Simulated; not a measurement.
# P2Ir2Sr, r2SCAN +U with spin-orbit coupling: a self-consistent calculation at fixed positions

Program: an electronic-structure code (development build), plane waves with its own PAW datasets. The cell is a known structure type with other elements put in, then strained and with its atoms displaced. It was generated, and needn't be a real material.

## Input

Lengths are in Å, energies in eV and positions fractional. Keys for the starting density, mixing and convergence are left out.

```yaml
crystal:
  lattice:
    - [0.009558, 4.125994, 0.012862]
    - [4.156726, 0.009558, 0.01125]
    - [2.070252, 2.053039, -4.695808]
  atoms:
    - { symbol: P, position: [0.384656, 0.401847, 0.214807] }
    - { symbol: P, position: [0.602628, 0.608994, 0.776997] }
    - { symbol: Ir, position: [0.751553, 0.241641, 0.499276], spin: 1, spin_axis: [0.37455, 0.37143, -0.84956] }
    - { symbol: Ir, position: [0.242881, 0.738599, 0.506138], spin: 1, spin_axis: [0.37455, 0.37143, -0.84956] }
    - { symbol: Sr, position: [0.012668, 0.989616, 0.014359] }
kpoints:
  mp_grid: { grid: [5, 5, 4], shift: [0.5, 0.0, 0.5] }
magnetization:
  noncollinear: true
  spin_orbit: true
scf:
  occupations: { method: fermi_dirac, width: 0.0656 }
hamiltonian:
  pseudopotentials: { kind: paw_fr }
  xc: r2scan
  hubbard:
    projectors: all-electron-ortho-atomic
    sites: [{ species: Ir, l: d, u_eff: 3.33 }]
basis:
  ecutwfc: 500
```

## Result

- Free energy: -28915.1268 eV per cell, -5783.0254 eV per atom (its zero depends on the PAW datasets)
- Energy extrapolated to zero smearing: -28915.1104 eV per cell
- Valence electrons: 54
- k-points at the start of the run: 100
- Spin: spinor wavefunctions, with every site's spin moment under 0.01 μB

Electrons near each atom are the smooth valence density's integral over a sphere (radii in Å: P 1.39, Ir 1.40, Sr 1.40). The spheres may overlap, only waves up to 11 Å⁻¹ are summed, and the values aren't ionic charges.

| Atom | Electrons |
|---|---|
| P 1 | 5.22 |
| P 2 | 5.28 |
| Ir 3 | 16.25 |
| Ir 4 | 16.26 |
| Sr 5 | 8.26 |

Eigenvalues of the Hubbard occupation matrices (spin and orbital together):

- Ir 3 5d: 0.70 0.70 0.84 0.84 0.85 0.85 0.90 0.90 0.90 0.90
- Ir 4 5d: 0.70 0.70 0.83 0.83 0.85 0.85 0.90 0.90 0.90 0.91

Long-wave Fourier components of the smooth valence density, as the integral over the cell of the density times exp(-iG·r), in electrons:

| h k l | d, Å | Re | Im |
|---|---|---|---|
| 0 0 1 | 4.708 | -18.8 | -0.14 |
| 0 1 0 | 3.810 | 1.55 | 0.51 |
| 0 1 1 | 3.795 | 1.75 | -0.12 |
| 1 0 0 | 3.788 | 2.56 | -0.64 |
| 1 0 1 | 3.770 | 1.72 | -1.26 |
| 1 1 1 | 2.935 | -11.9 | -1.61 |
| 1 -1 0 | 2.922 | -11.9 | 0.49 |
| 0 1 -1 | 2.511 | 4.92 | 0.55 |
| 1 0 -1 | 2.506 | 3.70 | 0.02 |
| 1 1 0 | 2.500 | 20.3 | 1.25 |
| 0 1 2 | 2.498 | 5.07 | -0.37 |
| 1 0 2 | 2.490 | 4.07 | -0.82 |
| 1 -1 -1 | 2.483 | 20.0 | -0.63 |
| 1 -1 1 | 2.482 | 20.0 | -1.77 |

This state isn't known to be the ground state.
